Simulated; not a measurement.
# Br6Ir2Cl, r2SCAN: a self-consistent calculation at fixed positions

Program: an electronic-structure code (development build), plane waves with its own PAW datasets. The cell is a crystal's, with a point defect. It was generated, and needn't be a real material.

## Input

Lengths are in Å, energies in eV and positions fractional. Keys for the starting density, mixing and convergence are left out.

```yaml
crystal:
  lattice:
    - [6.433387, 0.055225, -0.004662]
    - [3.168569, -5.626943, 0.030981]
    - [2.080171, 0.054257, -6.162543]
  atoms:
    - { symbol: Br, position: [0.428765, 0.656678, 0.243363] }
    - { symbol: Br, position: [0.894844, 0.692899, 0.74899] }
    - { symbol: Br, position: [0.5548, 0.331035, 0.804981] }
    - { symbol: Br, position: [0.02629, 0.382089, 0.244123] }
    - { symbol: Ir, position: [0.183796, 0.679359, 0.008923] }
    - { symbol: Ir, position: [0.853472, 0.295743, 0.000777] }
    - { symbol: Br, position: [0.234895, 0.034871, 0.801351] }
    - { symbol: Br, position: [0.753344, 0.03832, 0.227041] }
    - { symbol: Cl, position: [0.608672, 0.010311, 0.646315] }
kpoints:
  mp_grid: { grid: [4, 3, 3], shift: [0.0, 0.0, 0.5] }
magnetization:
  spin_polarized: false
scf:
  occupations: { method: fermi_dirac }
  lower_state_search: "off"
hamiltonian:
  pseudopotentials: { kind: paw }
  xc: r2scan
basis:
  ecutwfc: 500
```

## Result

- Free energy: -41733.1732 eV per cell, -4637.0192 eV per atom (its zero depends on the PAW datasets)
- Energy extrapolated to zero smearing: -41733.0932 eV per cell
- Valence electrons: 83
- k-points at the start of the run: 19
- Spin: not polarised

Electrons near each atom are the smooth valence density's integral over a sphere (radii in Å: Br 1.40, Ir 1.40, Cl 1.28). The spheres may overlap, only waves up to 11 Å⁻¹ are summed, and the values aren't ionic charges.

| Atom | Electrons |
|---|---|
| Br 1 | 6.13 |
| Br 2 | 6.18 |
| Br 3 | 6.30 |
| Br 4 | 6.12 |
| Ir 5 | 15.78 |
| Ir 6 | 16.21 |
| Br 7 | 6.48 |
| Br 8 | 6.35 |
| Cl 9 | 6.58 |

Long-wave Fourier components of the smooth valence density, as its integral over the cell times exp(-iG·r), in electrons:

| h k l | d, Å | Re | Im |
|---|---|---|---|
| 0 0 1 | 6.161 | 30.8 | 3.02 |
| 0 1 0 | 5.654 | -5.62 | -2.36 |
| 1 0 0 | 5.392 | 10.2 | 3.66 |
| 1 1 0 | 5.337 | 13.8 | 3.58 |
| 1 0 1 | 4.804 | 13.3 | -8.04 |
| 1 1 1 | 4.728 | 16.5 | -8.94 |
| 0 1 -1 | 4.190 | -11.7 | -8.26 |
| 0 1 1 | 4.141 | -9.87 | 3.71 |
| 1 0 -1 | 3.577 | 13.6 | -0.01 |
| 1 1 -1 | 3.576 | 20.0 | 2.53 |
| 1 -1 0 | 3.223 | -23.3 | 5.87 |
| 1 2 0 | 3.188 | -21.4 | 1.74 |
| 2 1 1 | 3.163 | 21.5 | -1.27 |
| 1 -1 1 | 3.093 | -2.79 | 4.06 |

This state isn't known to be the ground state.
